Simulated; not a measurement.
# Li, PBE: a self-consistent calculation at fixed positions

Program: an electronic-structure code (development build), plane waves with its own PAW datasets. The system is an isolated atom, molecule or cluster in a periodic box.

## Input

Lengths are in Å, energies in eV and positions fractional. Keys for the starting density, mixing and convergence are left out.

```yaml
crystal:
  lattice:
    - [9.096684, 0.0, 0.0]
    - [0.0, 8.120257, 0.0]
    - [0.0, 0.0, 6.821729]
  atoms:
    - { symbol: Li, position: [0.981088, 0.450186, 0.818157] }
kpoints:
  mp_grid: { grid: [1, 1, 1], shift: [0.0, 0.0, 0.0] }
magnetization:
  spin_polarized: false
scf:
  occupations: { method: fermi_dirac }
  lower_state_search: "off"
hamiltonian:
  pseudopotentials: { kind: paw }
  xc: pbe
basis:
  ecutwfc: 420
```

## Result

- Free energy: -203.1258 eV per cell, -203.1258 eV per atom (its zero depends on the PAW datasets)
- Energy extrapolated to zero smearing: -203.0564 eV per cell
- Valence electrons: 3
- k-points at the start of the run: 1
- Spin: not polarised

Electrons near each atom are the smooth valence density's integral over a sphere (radii in Å: Li 1.40). The spheres may overlap, only waves up to 11 Å⁻¹ are summed, and the values aren't ionic charges.

| Atom | Electrons |
|---|---|
| Li 1 | 2.17 |

Long-wave Fourier components of the smooth valence density, as its integral over the cell times exp(-iG·r), in electrons:

| h k l | d, Å | Re | Im |
|---|---|---|---|
| 1 0 0 | 9.097 | 2.60 | 0.31 |
| 0 1 0 | 8.120 | -2.41 | -0.78 |
| 0 0 1 | 6.822 | 0.98 | 2.14 |
| 1 1 0 | 6.058 | -2.10 | -0.97 |
| 1 -1 0 | 6.058 | -2.27 | 0.45 |
| 1 0 1 | 5.458 | 0.67 | 2.09 |
| 1 0 -1 | 5.458 | 1.14 | -1.87 |
| 0 1 1 | 5.223 | -0.25 | -2.14 |
| 0 1 -1 | 5.223 | -1.46 | 1.59 |
| 2 0 0 | 4.548 | 2.04 | 0.49 |
| 1 1 1 | 4.530 | 0.01 | -2.06 |
| 1 1 -1 | 4.530 | -1.56 | 1.34 |
| 1 -1 1 | 4.530 | -1.20 | -1.67 |
| 1 -1 -1 | 4.530 | -0.48 | 2.00 |

This state isn't known to be the ground state.
